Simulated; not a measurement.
# V3F9K3, PBEsol: a self-consistent calculation at fixed positions

Program: an electronic-structure code (development build), plane waves with its own PAW datasets. The cell is a slab in vacuum. It was generated, and needn't be a real material.

## Input

Lengths are in Å, energies in eV and positions fractional. Keys for the starting density, mixing and convergence are left out.

```yaml
crystal:
  lattice:
    - [4.042351, 0.0, 0.0]
    - [-0.169911, 4.080664, 0.0]
    - [0.0, 0.0, 20.576739]
  atoms:
    - { symbol: V, position: [0.481714, 0.495096, 0.1541] }
    - { symbol: V, position: [0.482406, 0.585212, 0.34764] }
    - { symbol: V, position: [0.481614, 0.520924, 0.534398] }
    - { symbol: F, position: [0.464022, 0.51678, 0.035505] }
    - { symbol: F, position: [0.509104, 0.451388, 0.257159] }
    - { symbol: F, position: [0.494958, 0.500825, 0.449468] }
    - { symbol: F, position: [0.013252, 0.46649, 0.145642] }
    - { symbol: F, position: [0.998685, 0.444933, 0.340836] }
    - { symbol: F, position: [0.981628, 0.447666, 0.540769] }
    - { symbol: F, position: [0.500822, 0.005194, 0.153825] }
    - { symbol: F, position: [0.511931, 0.996149, 0.357887] }
    - { symbol: F, position: [0.454727, 0.968292, 0.542447] }
    - { symbol: K, position: [0.988278, 0.023308, 0.057113] }
    - { symbol: K, position: [0.996223, 0.014135, 0.247584] }
    - { symbol: K, position: [0.016746, 0.967726, 0.446171] }
kpoints:
  mp_grid: { grid: [5, 5, 1], shift: [0.0, 0.0, 0.0] }
magnetization:
  spin_polarized: false
scf:
  occupations: { method: fermi_dirac }
  lower_state_search: "off"
hamiltonian:
  pseudopotentials: { kind: paw }
  xc: pbesol
basis:
  ecutwfc: 420
```

## Result

- Free energy: -20413.9746 eV per cell, -1360.9316 eV per atom (its zero depends on the PAW datasets)
- Energy extrapolated to zero smearing: -20413.6272 eV per cell
- Valence electrons: 129
- k-points at the start of the run: 13
- Spin: not polarised

Electrons near each atom are the smooth valence density's integral over a sphere (radii in Å: V 1.40, F 0.96, K 1.40). The spheres may overlap, only waves up to 11 Å⁻¹ are summed, and the values aren't ionic charges.

| Atom | Electrons |
|---|---|
| V 1 | 12.42 |
| V 2 | 13.20 |
| V 3 | 13.07 |
| F 4 | 6.63 |
| F 5 | 6.73 |
| F 6 | 6.79 |
| F 7 | 6.73 |
| F 8 | 6.71 |
| F 9 | 6.70 |
| F 10 | 6.72 |
| F 11 | 6.81 |
| F 12 | 6.73 |
| K 13 | 7.83 |
| K 14 | 7.87 |
| K 15 | 7.88 |

Long-wave Fourier components of the smooth valence density, as its integral over the cell times exp(-iG·r), in electrons:

| h k l | d, Å | Re | Im |
|---|---|---|---|
| 0 0 1 | 20.577 | -26.1 | -62.8 |
| 0 0 2 | 10.288 | 15.5 | -10.9 |
| 0 0 3 | 6.859 | -17.4 | -6.17 |
| 0 0 4 | 5.144 | -1.48 | -19.1 |
| 0 0 5 | 4.115 | -6.41 | 28.1 |
| 0 1 0 | 4.081 | -27.2 | 0.46 |
| 1 0 0 | 4.039 | -28.8 | -5.66 |
| 0 1 1 | 4.003 | 6.61 | 6.88 |
| 0 1 -1 | 4.003 | 8.96 | -16.4 |
| 1 0 1 | 3.963 | 8.96 | 13.9 |
| 1 0 -1 | 3.963 | 11.4 | -11.3 |
| 0 1 2 | 3.793 | -8.78 | 7.09 |
| 0 1 -2 | 3.793 | 1.99 | -0.33 |
| 1 0 2 | 3.760 | -5.23 | -1.78 |

This state isn't known to be the ground state.
